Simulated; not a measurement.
# Ag3BF3, a composed functional: a self-consistent calculation at fixed positions

Program: an electronic-structure code (development build), plane waves with its own PAW datasets. The cell is a known structure type with other elements put in, at an estimated volume. It was generated, and needn't be a real material.

## Input

Lengths are in Å, energies in eV and positions fractional. Keys for the starting density, mixing and convergence are left out.

```yaml
crystal:
  lattice:
    - [5.056972, 2.919644, 1.154504]
    - [-5.056972, 2.919644, 1.154504]
    - [0.0, -5.839289, 1.154504]
  atoms:
    - { symbol: Ag, position: [0.5005, 0.4995, 0.0] }
    - { symbol: Ag, position: [0.0, 0.5005, 0.4995] }
    - { symbol: Ag, position: [0.4995, 0.0, 0.5005] }
    - { symbol: B, position: [0.0, 0.0, 0.0] }
    - { symbol: F, position: [0.862, 0.138, 0.0] }
    - { symbol: F, position: [0.0, 0.862, 0.138] }
    - { symbol: F, position: [0.138, 0.0, 0.862] }
kpoints:
  mp_grid: { grid: [6, 6, 6], shift: [0.0, 0.0, 0.0] }
magnetization:
  spin_polarized: false
scf:
  occupations: { method: fermi_dirac }
  lower_state_search: "off"
hamiltonian:
  pseudopotentials: { kind: paw }
  xc: { exchange: r2scan, correlation: pbe }
total_charge: 2
basis:
  ecutwfc: 500
```

## Result

- Free energy: -25413.6121 eV per cell, -3630.5160 eV per atom (its zero depends on the PAW datasets)
- Energy extrapolated to zero smearing: -25413.5979 eV per cell
- Valence electrons: 79
- k-points at the start of the run: 32
- Spin: not polarised

Electrons near each atom are the smooth valence density's integral over a sphere (radii in Å: Ag 1.40, B 1.15, F 0.96). The spheres may overlap, only waves up to 11 Å⁻¹ are summed, and the values aren't ionic charges.

| Atom | Electrons |
|---|---|
| Ag 1 | 17.79 |
| Ag 2 | 17.79 |
| Ag 3 | 17.79 |
| B 4 | 4.87 |
| F 5 | 6.83 |
| F 6 | 6.83 |
| F 7 | 6.83 |

Long-wave Fourier components of the smooth valence density, as its integral over the cell times exp(-iG·r), in electrons:

| h k l | d, Å | Re | Im |
|---|---|---|---|
| 0 1 -1 | 5.057 | -7.16 | -3.55 |
| 1 0 -1 | 5.057 | -7.16 | 3.55 |
| 1 -1 0 | 5.057 | -7.16 | -3.55 |
| 0 0 1 | 3.221 | 0.69 | 0.00 |
| 0 1 0 | 3.221 | 0.69 | 0.00 |
| 1 0 0 | 3.221 | 0.69 | 0.00 |
| 1 1 -2 | 2.920 | -15.3 | 0.00 |
| 1 -2 1 | 2.920 | -15.3 | 0.00 |
| 2 -1 -1 | 2.920 | -15.3 | 0.00 |
| 1 1 -1 | 2.717 | 39.6 | 0.00 |
| 1 -1 1 | 2.717 | 39.6 | 0.00 |
| 1 -1 -1 | 2.717 | 39.6 | 0.00 |
| 0 2 -2 | 2.529 | 27.6 | -11.1 |
| 2 0 -2 | 2.529 | 27.6 | 11.1 |

This state isn't known to be the ground state.
